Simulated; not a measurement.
# Cu2Sc3Au2P4, PBE with spin-orbit coupling: a self-consistent calculation at fixed positions

Program: an electronic-structure code (development build), plane waves with its own PAW datasets. The cell is a known structure type with other elements put in, at an estimated volume. It was generated, and needn't be a real material.

## Input

Lengths are in Å, energies in eV and positions fractional. Keys for the starting density, mixing and convergence are left out.

```yaml
crystal:
  lattice:
    - [3.934044, 0.0, 0.0]
    - [-1.967022, 3.406986, 0.0]
    - [0.0, 0.0, 14.242138]
  atoms:
    - { symbol: Cu, position: [0.3333, 0.6667, 0.1353] }
    - { symbol: Cu, position: [0.6667, 0.3333, 0.8647] }
    - { symbol: Sc, position: [0.0, 0.0, 0.0] }
    - { symbol: Au, position: [0.3333, 0.6667, 0.5615] }
    - { symbol: Au, position: [0.6667, 0.3333, 0.4385] }
    - { symbol: P, position: [0.3333, 0.6667, 0.8668] }
    - { symbol: P, position: [0.6667, 0.3333, 0.1332] }
    - { symbol: Sc, position: [0.0, 0.0, 0.2697] }
    - { symbol: Sc, position: [0.0, 0.0, 0.7303] }
    - { symbol: P, position: [0.3333, 0.6667, 0.3883] }
    - { symbol: P, position: [0.6667, 0.3333, 0.6117] }
kpoints:
  mp_grid: { grid: [5, 5, 2], shift: [0.0, 0.0, 0.0] }
magnetization:
  noncollinear: true
  spin_orbit: true
scf:
  occupations: { method: fermi_dirac }
hamiltonian:
  pseudopotentials: { kind: paw_fr }
  xc: pbe
basis:
  ecutwfc: 420
```

## Result

- Free energy: -49061.8276 eV per cell, -4460.1661 eV per atom (its zero depends on the PAW datasets)
- Energy extrapolated to zero smearing: -49061.7364 eV per cell
- Valence electrons: 129
- k-points at the start of the run: 18
- Spin: spinor wavefunctions, with every site's spin moment under 0.01 μB

Electrons near each atom are the smooth valence density's integral over a sphere (radii in Å: Cu 1.40, Sc 1.40, Au 1.40, P 1.39). The spheres may overlap, only waves up to 11 Å⁻¹ are summed, and the values aren't ionic charges.

| Atom | Electrons |
|---|---|
| Cu 1 | 18.93 |
| Cu 2 | 18.93 |
| Sc 3 | 9.38 |
| Au 4 | 18.20 |
| Au 5 | 18.20 |
| P 6 | 4.76 |
| P 7 | 4.76 |
| Sc 8 | 9.40 |
| Sc 9 | 9.40 |
| P 10 | 5.03 |
| P 11 | 5.03 |

Long-wave Fourier components of the smooth valence density, as its integral over the cell times exp(-iG·r), in electrons:

| h k l | d, Å | Re | Im |
|---|---|---|---|
| 0 0 1 | 14.242 | -2.51 | 0.00 |
| 0 0 2 | 7.121 | 11.5 | 0.00 |
| 0 0 3 | 4.747 | -27.7 | 0.00 |
| 0 0 4 | 3.561 | -19.0 | 0.00 |
| 0 1 0 | 3.407 | -12.0 | 0.00 |
| 1 0 0 | 3.407 | -12.0 | 0.00 |
| 1 -1 0 | 3.407 | -12.0 | 0.00 |
| 1 0 1 | 3.313 | -4.21 | 0.00 |
| 1 0 -1 | 3.313 | 18.1 | 0.00 |
| 0 1 1 | 3.313 | 18.1 | 0.00 |
| 0 1 -1 | 3.313 | -4.21 | 0.00 |
| 1 -1 1 | 3.313 | 18.1 | 0.00 |
| 1 -1 -1 | 3.313 | -4.21 | 0.00 |
| 1 0 2 | 3.073 | -45.9 | 0.00 |

This state isn't known to be the ground state.
